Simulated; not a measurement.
# Ag2Cr4Se8, PBE: a self-consistent calculation at fixed positions

Program: an electronic-structure code (development build), plane waves with its own PAW datasets. The cell is a known structure type with other elements put in, then strained and with its atoms displaced. It was generated, and needn't be a real material.

## Input

Lengths are in Å, energies in eV and positions fractional. Keys for the starting density, mixing and convergence are left out.

```yaml
crystal:
  lattice:
    - [0.039034, 5.355094, 5.386347]
    - [5.289932, 0.123454, 5.301927]
    - [5.433977, 5.414718, -0.02059]
  atoms:
    - { symbol: Ag, position: [0.110348, 0.130669, 0.162579] }
    - { symbol: Ag, position: [0.892933, 0.931039, 0.858768] }
    - { symbol: Cr, position: [0.449221, 0.531144, 0.478779] }
    - { symbol: Cr, position: [0.989013, 0.516571, 0.489025] }
    - { symbol: Cr, position: [0.48248, 0.483008, 0.018201] }
    - { symbol: Cr, position: [0.494503, 0.963678, 0.549111] }
    - { symbol: Se, position: [0.244242, 0.279468, 0.249678] }
    - { symbol: Se, position: [0.248675, 0.710774, 0.774543] }
    - { symbol: Se, position: [0.276914, 0.265319, 0.704314] }
    - { symbol: Se, position: [0.752367, 0.274472, 0.728046] }
    - { symbol: Se, position: [0.697144, 0.3036, 0.227541] }
    - { symbol: Se, position: [0.746388, 0.736531, 0.703082] }
    - { symbol: Se, position: [0.254175, 0.724251, 0.253181] }
    - { symbol: Se, position: [0.791459, 0.68397, 0.297193] }
kpoints:
  mp_grid: { grid: [3, 3, 3], shift: [0.0, 0.5, 0.0] }
magnetization:
  spin_polarized: false
scf:
  occupations: { method: fermi_dirac, width: 0.0355 }
  lower_state_search: "off"
hamiltonian:
  pseudopotentials: { kind: paw }
  xc: pbe
basis:
  ecutwfc: 420
```

## Result

- Free energy: -72442.1185 eV per cell, -5174.4370 eV per atom (its zero depends on the PAW datasets)
- Energy extrapolated to zero smearing: -72442.0613 eV per cell
- Valence electrons: 222
- k-points at the start of the run: 14
- Spin: not polarised

Electrons near each atom are the smooth valence density's integral over a sphere (radii in Å: Ag 1.40, Cr 1.40, Se 1.40). The spheres may overlap, only waves up to 11 Å⁻¹ are summed, and the values aren't ionic charges.

| Atom | Electrons |
|---|---|
| Ag 1 | 18.22 |
| Ag 2 | 18.53 |
| Cr 3 | 13.40 |
| Cr 4 | 13.84 |
| Cr 5 | 13.44 |
| Cr 6 | 13.26 |
| Se 7 | 15.20 |
| Se 8 | 15.18 |
| Se 9 | 15.07 |
| Se 10 | 15.43 |
| Se 11 | 15.10 |
| Se 12 | 15.23 |
| Se 13 | 15.25 |
| Se 14 | 15.21 |

Long-wave Fourier components of the smooth valence density, as its integral over the cell times exp(-iG·r), in electrons:

| h k l | d, Å | Re | Im |
|---|---|---|---|
| 0 0 1 | 6.252 | -15.2 | -2.19 |
| 1 1 1 | 6.220 | 17.1 | 4.81 |
| 1 0 0 | 6.159 | -1.14 | -6.18 |
| 0 1 0 | 6.030 | -21.6 | -0.79 |
| 1 1 0 | 5.353 | 8.50 | 4.74 |
| 0 1 1 | 5.339 | 0.78 | 4.79 |
| 1 0 1 | 5.321 | -6.84 | -6.81 |
| 1 1 2 | 3.836 | -31.6 | 15.6 |
| 1 0 -1 | 3.819 | 28.4 | 0.54 |
| 2 1 1 | 3.797 | -30.2 | 29.6 |
| 0 1 -1 | 3.750 | 29.8 | -24.4 |
| 1 2 1 | 3.743 | -26.2 | 12.4 |
| 1 -1 0 | 3.705 | 27.3 | -0.09 |
| 0 1 2 | 3.265 | -39.4 | 4.69 |

This state isn't known to be the ground state.
